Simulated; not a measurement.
# H2Rb4S8, r2SCAN: a self-consistent calculation at fixed positions

Program: an electronic-structure code (development build), plane waves with its own PAW datasets. The cell is a known structure type with other elements put in, at an estimated volume. It was generated, and needn't be a real material.

## Input

Lengths are in Å, energies in eV and positions fractional. Keys for the starting density, mixing and convergence are left out.

```yaml
crystal:
  lattice:
    - [0.0, 5.709387, 5.709387]
    - [5.709387, 0.0, 5.709387]
    - [5.709387, 5.709387, 0.0]
  atoms:
    - { symbol: H, position: [0.0, 0.0, 0.0] }
    - { symbol: H, position: [0.25, 0.25, 0.25] }
    - { symbol: Rb, position: [0.625, 0.625, 0.625] }
    - { symbol: Rb, position: [0.125, 0.625, 0.625] }
    - { symbol: Rb, position: [0.625, 0.625, 0.125] }
    - { symbol: Rb, position: [0.625, 0.125, 0.625] }
    - { symbol: S, position: [0.384, 0.384, 0.384] }
    - { symbol: S, position: [0.402, 0.866, 0.866] }
    - { symbol: S, position: [0.384, 0.384, 0.848] }
    - { symbol: S, position: [0.866, 0.402, 0.866] }
    - { symbol: S, position: [0.848, 0.384, 0.384] }
    - { symbol: S, position: [0.866, 0.866, 0.866] }
    - { symbol: S, position: [0.384, 0.848, 0.384] }
    - { symbol: S, position: [0.866, 0.866, 0.402] }
kpoints:
  mp_grid: { grid: [3, 3, 3], shift: [0.0, 0.0, 0.0] }
magnetization:
  spin_polarized: false
scf:
  occupations: { method: fermi_dirac }
  lower_state_search: "off"
hamiltonian:
  pseudopotentials: { kind: paw }
  xc: r2scan
basis:
  ecutwfc: 500
```

## Result

- Free energy: -20371.7940 eV per cell, -1455.1281 eV per atom (its zero depends on the PAW datasets)
- Energy extrapolated to zero smearing: -20371.3701 eV per cell
- Valence electrons: 86
- k-points at the start of the run: 4
- Spin: not polarised

Electrons near each atom are the smooth valence density's integral over a sphere (radii in Å: H 0.66, Rb 1.40, S 1.32). The spheres may overlap, only waves up to 11 Å⁻¹ are summed, and the values aren't ionic charges.

| Atom | Electrons |
|---|---|
| H 1 | 0.35 |
| H 2 | 0.35 |
| Rb 3 | 7.70 |
| Rb 4 | 7.70 |
| Rb 5 | 7.70 |
| Rb 6 | 7.70 |
| S 7 | 5.00 |
| S 8 | 5.00 |
| S 9 | 5.00 |
| S 10 | 5.00 |
| S 11 | 5.00 |
| S 12 | 5.00 |
| S 13 | 5.00 |
| S 14 | 5.00 |

Long-wave Fourier components of the smooth valence density, as its integral over the cell times exp(-iG·r), in electrons:

| h k l | d, Å | Re | Im |
|---|---|---|---|
| 0 0 1 | 6.593 | -12.0 | 12.0 |
| 0 1 0 | 6.593 | -12.0 | 12.0 |
| 1 0 0 | 6.593 | -12.0 | 12.0 |
| 1 1 1 | 6.593 | -12.0 | -12.0 |
| 0 1 -1 | 4.037 | 1.72 | 0.00 |
| 1 0 -1 | 4.037 | 1.72 | 0.00 |
| 1 1 2 | 4.037 | 1.72 | 0.00 |
| 1 -1 0 | 4.037 | 1.72 | 0.00 |
| 1 2 1 | 4.037 | 1.72 | 0.00 |
| 2 1 1 | 4.037 | 1.72 | 0.00 |
| 0 1 2 | 3.443 | 6.91 | 6.91 |
| 0 2 1 | 3.443 | 6.91 | 6.91 |
| 1 0 2 | 3.443 | 6.91 | 6.91 |
| 1 -1 1 | 3.443 | 6.91 | -6.91 |

This state isn't known to be the ground state.
